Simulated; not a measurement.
# Ag5O6Pb2F6KRb2Bi, PBE: a self-consistent calculation at fixed positions

Program: an electronic-structure code (development build), plane waves with its own PAW datasets. The cell is a stack of two films. It was generated, and needn't be a real material.

## Input

Lengths are in Å, energies in eV and positions fractional. Keys for the starting density, mixing and convergence are left out.

```yaml
crystal:
  lattice:
    - [6.107862, 0.033575, 0.021932]
    - [0.034853, 6.470384, 0.024897]
    - [0.03739, 0.040888, 10.818974]
  atoms:
    - { symbol: Ag, position: [0.108653, 0.994037, 0.272235] }
    - { symbol: Ag, position: [0.545831, 0.9744, 0.314391] }
    - { symbol: Ag, position: [0.320481, 0.910763, 0.057096] }
    - { symbol: O, position: [0.059955, 0.652513, 0.252991] }
    - { symbol: O, position: [0.506661, 0.682347, 0.33679] }
    - { symbol: O, position: [0.448421, 0.665037, 0.102067] }
    - { symbol: O, position: [0.658927, 0.29487, 0.234636] }
    - { symbol: O, position: [0.132406, 0.26044, 0.3524] }
    - { symbol: O, position: [0.169663, 0.282775, 0.066635] }
    - { symbol: Ag, position: [0.815662, 0.177701, 0.082456] }
    - { symbol: Ag, position: [0.845138, 0.761224, 0.07095] }
    - { symbol: Pb, position: [0.310321, 0.515005, 0.232946] }
    - { symbol: Pb, position: [0.801911, 0.486768, 0.371121] }
    - { symbol: F, position: [0.978326, 0.52517, 0.832681] }
    - { symbol: F, position: [0.16729, 0.785543, 0.584519] }
    - { symbol: F, position: [0.455715, 0.059848, 0.84169] }
    - { symbol: F, position: [0.754203, 0.324701, 0.597879] }
    - { symbol: F, position: [0.698877, 0.772944, 0.601077] }
    - { symbol: F, position: [0.197848, 0.333024, 0.576695] }
    - { symbol: K, position: [0.444094, 0.007156, 0.607916] }
    - { symbol: Rb, position: [0.935449, 0.091956, 0.820927] }
    - { symbol: Rb, position: [0.454916, 0.569356, 0.842318] }
    - { symbol: Bi, position: [0.965727, 0.568905, 0.601162] }
kpoints:
  mp_grid: { grid: [3, 3, 2], shift: [0.5, 0.0, 0.0] }
magnetization:
  spin_polarized: false
scf:
  occupations: { method: fermi_dirac, width: 0.0168 }
  lower_state_search: "off"
hamiltonian:
  pseudopotentials: { kind: paw }
  xc: pbe
basis:
  ecutwfc: 420
```

## Result

- Free energy: -90477.0684 eV per cell, -3933.7856 eV per atom (its zero depends on the PAW datasets)
- Energy extrapolated to zero smearing: -90477.0608 eV per cell
- Valence electrons: 243
- k-points at the start of the run: 10
- Spin: not polarised

Electrons near each atom are the smooth valence density's integral over a sphere (radii in Å: Ag 1.40, O 0.95, Pb 1.40, F 0.96, K 1.40, Rb 1.40, Bi 1.40). The spheres may overlap, only waves up to 11 Å⁻¹ are summed, and the values aren't ionic charges.

| Atom | Electrons |
|---|---|
| Ag 1 | 18.22 |
| Ag 2 | 18.18 |
| Ag 3 | 18.33 |
| O 4 | 5.84 |
| O 5 | 5.76 |
| O 6 | 5.80 |
| O 7 | 5.59 |
| O 8 | 5.54 |
| O 9 | 5.39 |
| Ag 10 | 18.07 |
| Ag 11 | 17.83 |
| Pb 12 | 12.94 |
| Pb 13 | 12.11 |
| F 14 | 6.62 |
| F 15 | 6.82 |
| F 16 | 6.64 |
| F 17 | 6.74 |
| F 18 | 6.75 |
| F 19 | 6.70 |
| K 20 | 8.03 |
| Rb 21 | 7.46 |
| Rb 22 | 7.45 |
| Bi 23 | 13.26 |

Long-wave Fourier components of the smooth valence density, as its integral over the cell times exp(-iG·r), in electrons:

| h k l | d, Å | Re | Im |
|---|---|---|---|
| 0 0 1 | 10.819 | 10.3 | -53.7 |
| 0 1 0 | 6.470 | 13.7 | 16.1 |
| 1 0 0 | 6.107 | 11.4 | 1.15 |
| 0 1 1 | 5.571 | 26.3 | -13.2 |
| 0 1 -1 | 5.534 | 17.4 | 19.8 |
| 0 0 2 | 5.409 | -13.9 | -31.5 |
| 1 0 1 | 5.335 | -6.37 | 3.81 |
| 1 0 -1 | 5.303 | 5.14 | -5.44 |
| 1 1 0 | 4.465 | -13.7 | -22.0 |
| 1 -1 0 | 4.417 | -28.1 | -2.05 |
| 0 1 2 | 4.165 | 10.7 | 4.14 |
| 1 1 1 | 4.143 | 15.9 | -14.0 |
| 0 1 -2 | 4.135 | -12.0 | 7.44 |
| 1 1 -1 | 4.113 | 30.8 | 20.6 |

This state isn't known to be the ground state.
